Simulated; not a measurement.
# O6Pb2Ti2, PBE +U: a self-consistent calculation at fixed positions

Program: an electronic-structure code (development build), plane waves with its own PAW datasets. The cell matches entry 1521255 of the Crystallography Open Database, at 0.969 times its volume per atom.

## Input

Lengths are in Å, energies in eV and positions fractional. Keys for the starting density, mixing and convergence are left out.

```yaml
crystal:
  lattice:
    - [3.86351701, 0.0, 0.0]
    - [0.0, 3.86351701, 0.0]
    - [0.0, 0.0, 8.18405703]
  atoms:
    - { symbol: O, position: [0.5, 0.0, 0.3065] }
    - { symbol: O, position: [0.5, 0.0, 0.8065] }
    - { symbol: O, position: [0.0, 0.5, 0.3065] }
    - { symbol: O, position: [0.0, 0.5, 0.8065] }
    - { symbol: O, position: [0.5, 0.5, 0.06695] }
    - { symbol: O, position: [0.5, 0.5, 0.56695] }
    - { symbol: Pb, position: [0.0, 0.0, 0.0] }
    - { symbol: Pb, position: [0.0, 0.0, 0.5] }
    - { symbol: Ti, position: [0.5, 0.5, 0.26405] }
    - { symbol: Ti, position: [0.5, 0.5, 0.76405] }
kpoints:
  mp_grid: { grid: [5, 5, 3], shift: [0.0, 0.0, 0.5] }
magnetization:
  spin_polarized: true
scf:
  occupations: { method: methfessel_paxton, width: 0.0246 }
hamiltonian:
  pseudopotentials: { kind: paw }
  xc: pbe
  hubbard:
    projectors: atomic
    sites: [{ species: Ti, l: d, u: 2.21, j: 0.45 }]
basis:
  ecutwfc: 420
```

## Result

- Free energy: -32219.8688 eV per cell, -3221.9869 eV per atom (its zero depends on the PAW datasets)
- Energy extrapolated to zero smearing: -32219.8688 eV per cell
- Valence electrons: 88
- k-points at the start of the run: 12
- Spin: collinear, with every site's spin moment under 0.01 μB

Electrons near each atom are the smooth valence density's integral over a sphere (radii in Å: O 0.95, Pb 1.40, Ti 1.40). The spheres may overlap, only waves up to 11 Å⁻¹ are summed, and the values aren't ionic charges.

| Atom | Electrons |
|---|---|
| O 1 | 5.74 |
| O 2 | 5.74 |
| O 3 | 5.74 |
| O 4 | 5.74 |
| O 5 | 5.84 |
| O 6 | 5.84 |
| Pb 7 | 11.87 |
| Pb 8 | 11.87 |
| Ti 9 | 12.73 |
| Ti 10 | 12.73 |

Long-wave Fourier components of the smooth valence density, as its integral over the cell times exp(-iG·r), in electrons:

| h k l | d, Å | Re | Im |
|---|---|---|---|
| 0 0 2 | 4.092 | -7.03 | 8.80 |
| 0 1 0 | 3.864 | -8.68 | 0.00 |
| 1 0 0 | 3.864 | -8.68 | 0.00 |
| 0 1 2 | 2.809 | 21.7 | 4.00 |
| 0 1 -2 | 2.809 | 21.7 | -4.00 |
| 1 0 2 | 2.809 | 21.7 | 4.00 |
| 1 0 -2 | 2.809 | 21.7 | -4.00 |
| 1 1 0 | 2.732 | 18.3 | 0.00 |
| 1 -1 0 | 2.732 | 18.3 | 0.00 |
| 1 1 2 | 2.272 | 15.1 | -12.8 |
| 1 1 -2 | 2.272 | 15.1 | 12.8 |
| 1 -1 2 | 2.272 | 15.1 | -12.8 |
| 1 -1 -2 | 2.272 | 15.1 | 12.8 |
| 0 0 4 | 2.046 | 19.2 | -22.2 |

This state isn't known to be the ground state.
